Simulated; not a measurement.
# CaF6Pd, r2SCAN with spin-orbit coupling: a self-consistent calculation at fixed positions

Program: an electronic-structure code (development build), plane waves with its own PAW datasets. The cell matches entry 1537399 of the Crystallography Open Database, at 0.983 times its volume per atom.

## Input

Lengths are in Å, energies in eV and positions fractional. Keys for the starting density, mixing and convergence are left out.

```yaml
crystal:
  lattice:
    - [2.580336, 4.469271, 0.0]
    - [-2.580336, 4.469271, 0.0]
    - [-2.580336, 1.489754, 4.835848]
  atoms:
    - { symbol: Ca, position: [0.5, 0.0, 0.5] }
    - { symbol: F, position: [0.249, 0.846, 0.79] }
    - { symbol: F, position: [0.905, 0.459, 0.79] }
    - { symbol: F, position: [0.636, 0.115, 0.79] }
    - { symbol: F, position: [0.751, 0.154, 0.21] }
    - { symbol: F, position: [0.095, 0.541, 0.21] }
    - { symbol: F, position: [0.364, 0.885, 0.21] }
    - { symbol: Pd, position: [0.0, 0.0, 0.0] }
kpoints:
  mp_grid: { grid: [4, 5, 4], shift: [0.5, 0.0, 0.5] }
magnetization:
  noncollinear: true
  spin_orbit: true
scf:
  occupations: { method: fermi_dirac }
hamiltonian:
  pseudopotentials: { kind: paw_fr }
  xc: r2scan
basis:
  ecutwfc: 500
```

## Result

- Free energy: -13660.4040 eV per cell, -1707.5505 eV per atom (its zero depends on the PAW datasets)
- Energy extrapolated to zero smearing: -13660.4040 eV per cell
- Valence electrons: 70
- k-points at the start of the run: 40
- Spin: spinor wavefunctions, with every site's spin moment under 0.01 μB

Electrons near each atom are the smooth valence density's integral over a sphere (radii in Å: Ca 1.40, F 0.96, Pd 1.40). The spheres may overlap, only waves up to 11 Å⁻¹ are summed, and the values aren't ionic charges.

| Atom | Electrons |
|---|---|
| Ca 1 | 8.65 |
| F 2 | 6.76 |
| F 3 | 6.76 |
| F 4 | 6.76 |
| F 5 | 6.76 |
| F 6 | 6.76 |
| F 7 | 6.76 |
| Pd 8 | 18.39 |

Long-wave Fourier components of the smooth valence density, as its integral over the cell times exp(-iG·r), in electrons:

| h k l | d, Å | Re | Im |
|---|---|---|---|
| 0 0 1 | 4.836 | 16.7 | 0.00 |
| 0 1 1 | 4.271 | 8.97 | 0.00 |
| 1 0 0 | 4.271 | 8.97 | 0.00 |
| 1 1 0 | 4.271 | 8.97 | 0.00 |
| 1 1 1 | 3.805 | 23.9 | 0.00 |
| 0 1 0 | 3.805 | 23.9 | 0.00 |
| 1 0 -1 | 3.805 | 23.9 | 0.00 |
| 0 1 2 | 2.816 | 13.2 | 0.00 |
| 1 0 1 | 2.816 | 13.2 | 0.00 |
| 1 1 -1 | 2.816 | 13.2 | 0.00 |
| 2 1 0 | 2.580 | 0.60 | 0.00 |
| 1 2 1 | 2.580 | 0.60 | 0.00 |
| 1 -1 -1 | 2.580 | 0.60 | 0.00 |
| 0 1 -1 | 2.434 | 4.65 | 0.00 |

This state isn't known to be the ground state.
